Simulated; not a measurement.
# HgSnFe2S4, r2SCAN with spin-orbit coupling: a self-consistent calculation at fixed positions

Program: an electronic-structure code (development build), plane waves with its own PAW datasets. The cell is a known structure type with other elements put in, at an estimated volume. It was generated, and needn't be a real material.

## Input

Lengths are in Å, energies in eV and positions fractional. Keys for the starting density, mixing and convergence are left out.

```yaml
crystal:
  lattice:
    - [0.0, 5.568287, 0.0]
    - [5.568287, 0.0, 0.0]
    - [2.784143, 2.784143, -5.418796]
  atoms:
    - { symbol: Hg, position: [0.0, 0.0, 0.0] }
    - { symbol: Sn, position: [0.5, 0.5, 0.0] }
    - { symbol: Fe, position: [0.25, 0.75, 0.5], spin: 4, spin_axis: [0.41565, 0.41565, -0.80899] }
    - { symbol: Fe, position: [0.75, 0.25, 0.5], spin: -4, spin_axis: [0.41565, 0.41565, -0.80899] }
    - { symbol: S, position: [0.60342, 0.60342, 0.27356] }
    - { symbol: S, position: [0.39658, 0.87698, 0.72644] }
    - { symbol: S, position: [0.12302, 0.12302, 0.27356] }
    - { symbol: S, position: [0.87698, 0.39658, 0.72644] }
kpoints:
  mp_grid: { grid: [4, 4, 4], shift: [0.0, 0.0, 0.0] }
magnetization:
  noncollinear: true
  spin_orbit: true
scf:
  occupations: { method: fermi_dirac }
hamiltonian:
  pseudopotentials: { kind: paw_fr }
  xc: r2scan
basis:
  ecutwfc: 500
```

## Result

- Free energy: -32424.6823 eV per cell, -4053.0853 eV per atom (its zero depends on the PAW datasets)
- Energy extrapolated to zero smearing: -32424.6495 eV per cell
- Valence electrons: 90
- k-points at the start of the run: 40
- Spin: spinor wavefunctions
- Total spin moment of the cell: about (0.0, 0.0, 0.0) μB

Electrons near each atom are the smooth valence density's integral over a sphere (radii in Å: Hg 1.40, Sn 1.40, Fe 1.40, S 1.32). The spheres may overlap, only waves up to 11 Å⁻¹ are summed, and the values aren't ionic charges. The spin moments are the program's own, under a smooth weight round each atom that overlaps its neighbours', so an atom can show some of a neighbour's spin and they needn't add up to the total.

| Atom | Electrons | Spin moment (x, y, z), μB |
|---|---|---|
| Hg 1 | 18.66 | 0.00, 0.00, 0.00 |
| Sn 2 | 12.43 | 0.00, 0.00, 0.00 |
| Fe 3 | 15.61 | 1.10, 1.10, -2.13 |
| Fe 4 | 15.61 | -1.10, -1.10, 2.13 |
| S 5 | 5.53 | 0.00, 0.00, 0.00 |
| S 6 | 5.53 | 0.00, 0.00, 0.00 |
| S 7 | 5.53 | 0.00, 0.00, 0.00 |
| S 8 | 5.53 | 0.00, 0.00, 0.00 |

Long-wave Fourier components of the smooth valence density, as its integral over the cell times exp(-iG·r), in electrons:

| h k l | d, Å | Re | Im |
|---|---|---|---|
| 0 0 1 | 5.419 | -2.78 | 0.00 |
| 0 1 0 | 4.953 | 4.82 | 0.00 |
| 1 0 0 | 4.953 | 4.82 | 0.00 |
| 0 1 1 | 4.953 | 4.82 | 0.00 |
| 1 0 1 | 4.953 | 4.82 | 0.00 |
| 1 -1 0 | 3.937 | -1.12 | 0.00 |
| 1 1 1 | 3.937 | -1.12 | 0.00 |
| 1 1 0 | 3.185 | 45.2 | -11.5 |
| 1 -1 1 | 3.185 | 45.2 | -11.5 |
| 1 -1 -1 | 3.185 | 45.2 | 11.5 |
| 1 1 2 | 3.185 | 45.2 | 11.5 |
| 0 1 -1 | 3.031 | 5.04 | 0.00 |
| 1 0 -1 | 3.031 | 5.04 | 0.00 |
| 0 1 2 | 3.031 | 5.04 | 0.00 |

This state isn't known to be the ground state.
